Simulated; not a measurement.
# Cu4Zn2Sn2S8, PBE: a self-consistent calculation at fixed positions

Program: an electronic-structure code (development build), plane waves with its own PAW datasets. The cell is a slab in vacuum. It was generated, and needn't be a real material.

## Input

Lengths are in Å, energies in eV and positions fractional. Keys for the starting density, mixing and convergence are left out.

```yaml
crystal:
  lattice:
    - [5.517602, 0.0, 0.0]
    - [2.68196, 6.204503, 0.0]
    - [0.0, 0.0, 26.72293861]
  atoms:
    - { symbol: Cu, position: [0.94526, 0.094698, 0.34650457] }
    - { symbol: Cu, position: [0.744962, 0.507039, 0.53345105] }
    - { symbol: Cu, position: [0.077932, 0.876655, 0.48743462] }
    - { symbol: Cu, position: [0.846527, 0.266948, 0.67998079] }
    - { symbol: Zn, position: [0.685645, 0.660031, 0.39334303] }
    - { symbol: Zn, position: [0.46142, 0.094584, 0.58643885] }
    - { symbol: Sn, position: [0.377355, 0.279014, 0.43475009] }
    - { symbol: Sn, position: [0.1442, 0.667681, 0.63210403] }
    - { symbol: S, position: [0.777116, 0.998834, 0.4105999] }
    - { symbol: S, position: [0.556313, 0.403492, 0.6096914] }
    - { symbol: S, position: [0.083498, 0.362099, 0.37054256] }
    - { symbol: S, position: [0.848318, 0.785861, 0.5522666] }
    - { symbol: S, position: [0.338313, 0.769991, 0.32001921] }
    - { symbol: S, position: [0.126061, 0.180657, 0.51233122] }
    - { symbol: S, position: [0.484778, 0.584254, 0.47088025] }
    - { symbol: S, position: [0.284157, 0.007517, 0.64968939] }
kpoints:
  mp_grid: { grid: [4, 3, 1], shift: [0.5, 0.0, 0.0] }
magnetization:
  spin_polarized: false
scf:
  occupations: { method: fermi_dirac }
hamiltonian:
  pseudopotentials: { kind: paw }
  xc: pbe
basis:
  ecutwfc: 420
```

## Result

- Free energy: -52405.0912 eV per cell, -3275.3182 eV per atom (its zero depends on the PAW datasets)
- Energy extrapolated to zero smearing: -52404.9213 eV per cell
- Valence electrons: 176
- k-points at the start of the run: 6
- Spin: not polarised

Electrons near each atom are the smooth valence density's integral over a sphere (radii in Å: Cu 1.40, Zn 1.40, Sn 1.40, S 1.32). The spheres may overlap, only waves up to 11 Å⁻¹ are summed, and the values aren't ionic charges.

| Atom | Electrons |
|---|---|
| Cu 1 | 18.44 |
| Cu 2 | 18.73 |
| Cu 3 | 18.49 |
| Cu 4 | 18.08 |
| Zn 5 | 11.04 |
| Zn 6 | 11.33 |
| Sn 7 | 12.35 |
| Sn 8 | 12.17 |
| S 9 | 5.44 |
| S 10 | 5.41 |
| S 11 | 5.41 |
| S 12 | 5.36 |
| S 13 | 5.01 |
| S 14 | 5.27 |
| S 15 | 5.43 |
| S 16 | 5.32 |

Long-wave Fourier components of the smooth valence density, as its integral over the cell times exp(-iG·r), in electrons:

| h k l | d, Å | Re | Im |
|---|---|---|---|
| 0 0 1 | 26.723 | -135 | 4.44 |
| 0 0 2 | 13.361 | 46.6 | -2.33 |
| 0 0 3 | 8.908 | 19.3 | -3.71 |
| 0 0 4 | 6.681 | -24.9 | 4.55 |
| 0 1 0 | 6.205 | 5.11 | -11.4 |
| 0 1 1 | 6.044 | 6.97 | -9.68 |
| 0 1 -1 | 6.044 | -9.09 | 13.6 |
| 0 1 2 | 5.627 | -10.1 | 29.3 |
| 0 1 -2 | 5.627 | -3.85 | 2.66 |
| 0 0 5 | 5.345 | -8.29 | 3.59 |
| 0 1 3 | 5.091 | 1.39 | -28.1 |
| 0 1 -3 | 5.091 | 19.8 | -18.3 |
| 1 0 0 | 5.065 | 23.5 | 14.5 |
| 1 1 0 | 5.018 | 30.6 | -19.1 |

This state isn't known to be the ground state.
